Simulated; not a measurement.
# LaO3Co, PBE: a self-consistent calculation at fixed positions

Program: an electronic-structure code (development build), plane waves with its own PAW datasets. The cell is a known structure type with other elements put in, at an estimated volume. It was generated, and needn't be a real material.

## Input

Lengths are in Å, energies in eV and positions fractional. Keys for the starting density, mixing and convergence are left out.

```yaml
crystal:
  lattice:
    - [3.864298, 0.0, 0.0]
    - [0.0, 3.864298, 0.0]
    - [0.0, 0.0, 3.864298]
  atoms:
    - { symbol: La, position: [0.0, 0.0, 0.0] }
    - { symbol: O, position: [0.5, 0.5, 0.0] }
    - { symbol: O, position: [0.0, 0.5, 0.5] }
    - { symbol: O, position: [0.5, 0.0, 0.5] }
    - { symbol: Co, position: [0.5, 0.5, 0.5] }
kpoints:
  mp_grid: { grid: [5, 5, 5], shift: [0.0, 0.0, 0.0] }
magnetization:
  spin_polarized: false
scf:
  occupations: { method: fermi_dirac }
  lower_state_search: "off"
hamiltonian:
  pseudopotentials: { kind: paw }
  xc: pbe
basis:
  ecutwfc: 420
```

## Result

- Free energy: -13082.0069 eV per cell, -2616.4014 eV per atom (its zero depends on the PAW datasets)
- Energy extrapolated to zero smearing: -13081.9252 eV per cell
- Valence electrons: 46
- k-points at the start of the run: 10
- Spin: not polarised

Electrons near each atom are the smooth valence density's integral over a sphere (radii in Å: La 1.40, O 0.95, Co 1.39). The spheres may overlap, only waves up to 11 Å⁻¹ are summed, and the values aren't ionic charges.

| Atom | Electrons |
|---|---|
| La 1 | 8.04 |
| O 2 | 5.68 |
| O 3 | 5.68 |
| O 4 | 5.68 |
| Co 5 | 17.68 |

Long-wave Fourier components of the smooth valence density, as its integral over the cell times exp(-iG·r), in electrons:

| h k l | d, Å | Re | Im |
|---|---|---|---|
| 0 0 1 | 3.864 | -13.2 | 0.00 |
| 0 1 0 | 3.864 | -13.2 | 0.00 |
| 1 0 0 | 3.864 | -13.2 | 0.00 |
| 0 1 1 | 2.732 | 11.0 | 0.00 |
| 0 1 -1 | 2.732 | 11.0 | 0.00 |
| 1 0 1 | 2.732 | 11.0 | 0.00 |
| 1 0 -1 | 2.732 | 11.0 | 0.00 |
| 1 1 0 | 2.732 | 11.0 | 0.00 |
| 1 -1 0 | 2.732 | 11.0 | 0.00 |
| 1 1 1 | 2.231 | 2.06 | 0.00 |
| 1 1 -1 | 2.231 | 2.06 | 0.00 |
| 1 -1 1 | 2.231 | 2.06 | 0.00 |
| 1 -1 -1 | 2.231 | 2.06 | 0.00 |
| 0 0 2 | 1.932 | 19.0 | 0.00 |

This state isn't known to be the ground state.
